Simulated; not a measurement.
# Si2Ag, PBE: a self-consistent calculation at fixed positions

Program: an electronic-structure code (development build), plane waves with its own PAW datasets. The cell is a known structure type with other elements put in, then strained and with its atoms displaced. It was generated, and needn't be a real material.

## Input

Lengths are in Å, energies in eV and positions fractional. Keys for the starting density, mixing and convergence are left out.

```yaml
crystal:
  lattice:
    - [3.457378, -0.010305, -0.000528]
    - [-1.737614, 3.062312, 0.009756]
    - [-0.00057, 0.011837, 3.816921]
  atoms:
    - { symbol: Si, position: [0.310695, 0.702347, 0.486142] }
    - { symbol: Si, position: [0.641479, 0.365117, 0.463987] }
    - { symbol: Ag, position: [0.97441, 0.987637, 0.004233] }
kpoints:
  mp_grid: { grid: [6, 6, 5], shift: [0.0, 0.0, 0.5] }
magnetization:
  spin_polarized: false
scf:
  occupations: { method: fermi_dirac }
  lower_state_search: "off"
hamiltonian:
  pseudopotentials: { kind: paw }
  xc: pbe
basis:
  ecutwfc: 420
```

## Result

- Free energy: -8858.2396 eV per cell, -2952.7465 eV per atom (its zero depends on the PAW datasets)
- Energy extrapolated to zero smearing: -8858.2275 eV per cell
- Valence electrons: 27
- k-points at the start of the run: 92
- Spin: not polarised

Electrons near each atom are the smooth valence density's integral over a sphere (radii in Å: Si 1.40, Ag 1.40). The spheres may overlap, only waves up to 11 Å⁻¹ are summed, and the values aren't ionic charges.

| Atom | Electrons |
|---|---|
| Si 1 | 4.53 |
| Si 2 | 4.54 |
| Ag 3 | 18.33 |

Long-wave Fourier components of the smooth valence density, as its integral over the cell times exp(-iG·r), in electrons:

| h k l | d, Å | Re | Im |
|---|---|---|---|
| 0 0 1 | 3.817 | 10.8 | -0.97 |
| 0 1 0 | 3.057 | 11.6 | 1.25 |
| 1 -1 0 | 3.017 | 11.5 | 0.62 |
| 1 0 0 | 3.002 | 11.3 | 1.85 |
| 0 1 1 | 2.393 | 10.8 | 0.50 |
| 0 1 -1 | 2.379 | 10.7 | 0.90 |
| 1 -1 -1 | 2.371 | 10.7 | 1.24 |
| 1 -1 1 | 2.363 | 10.6 | 0.77 |
| 1 0 1 | 2.363 | 10.6 | 1.51 |
| 1 0 -1 | 2.356 | 10.4 | 1.91 |
| 0 0 2 | 1.908 | 7.95 | -0.38 |
| 1 -2 0 | 1.760 | 6.51 | -0.18 |
| 1 1 0 | 1.751 | 6.17 | 1.63 |
| 2 -1 0 | 1.729 | 6.03 | 1.37 |

This state isn't known to be the ground state.
